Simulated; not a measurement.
# S4HgIn2, PBE: a self-consistent calculation at fixed positions

Program: an electronic-structure code (development build), plane waves with its own PAW datasets. The cell is a known structure type with other elements put in, at an estimated volume. It was generated, and needn't be a real material. It carries a charge of -2 e.

## Input

Lengths are in Å, energies in eV and positions fractional. Keys for the starting density, mixing and convergence are left out.

```yaml
crystal:
  lattice:
    - [0.0, 5.563754, 0.0]
    - [5.563754, 0.0, 0.0]
    - [2.781877, 2.781877, -5.695029]
  atoms:
    - { symbol: S, position: [0.367, 0.407, 0.726] }
    - { symbol: S, position: [0.593, 0.093, 0.274] }
    - { symbol: S, position: [0.907, 0.867, 0.726] }
    - { symbol: S, position: [0.133, 0.633, 0.274] }
    - { symbol: Hg, position: [0.0, 0.0, 0.0] }
    - { symbol: In, position: [0.75, 0.25, 0.5] }
    - { symbol: In, position: [0.5, 0.5, 0.0] }
kpoints:
  mp_grid: { grid: [4, 4, 3], shift: [0.0, 0.0, 0.5] }
magnetization:
  spin_polarized: false
scf:
  occupations: { method: fermi_dirac }
  lower_state_search: "off"
hamiltonian:
  pseudopotentials: { kind: paw }
  xc: pbe
total_charge: -2
basis:
  ecutwfc: 420
```

## Result

- Free energy: -28602.9673 eV per cell, -4086.1382 eV per atom (its zero depends on the PAW datasets)
- Energy extrapolated to zero smearing: -28602.9043 eV per cell
- Valence electrons: 72
- k-points at the start of the run: 26
- Spin: not polarised

Electrons near each atom are the smooth valence density's integral over a sphere (radii in Å: S 1.32, Hg 1.40, In 1.40). The spheres may overlap, only waves up to 11 Å⁻¹ are summed, and the values aren't ionic charges.

| Atom | Electrons |
|---|---|
| S 1 | 5.46 |
| S 2 | 5.46 |
| S 3 | 5.46 |
| S 4 | 5.46 |
| Hg 5 | 18.81 |
| In 6 | 11.71 |
| In 7 | 11.68 |

Long-wave Fourier components of the smooth valence density, as the integral over the cell of the density times exp(-iG·r), in electrons:

| h k l | d, Å | Re | Im |
|---|---|---|---|
| 0 0 1 | 5.695 | 14.3 | 0.00 |
| 0 1 0 | 4.999 | 6.27 | -8.55 |
| 0 1 1 | 4.999 | 6.27 | 8.55 |
| 1 0 0 | 4.999 | 6.27 | 8.55 |
| 1 0 1 | 4.999 | 6.27 | -8.55 |
| 1 1 1 | 3.934 | 14.7 | 0.00 |
| 1 -1 0 | 3.934 | 14.7 | 0.00 |
| 1 1 0 | 3.237 | 29.4 | 11.8 |
| 1 1 2 | 3.237 | 29.4 | -11.8 |
| 1 -1 1 | 3.237 | 29.4 | 11.8 |
| 1 -1 -1 | 3.237 | 29.4 | -11.8 |
| 0 1 2 | 3.136 | 5.14 | -8.49 |
| 0 1 -1 | 3.136 | 5.13 | 8.49 |
| 1 0 2 | 3.136 | 5.13 | 8.49 |

This state isn't known to be the ground state.
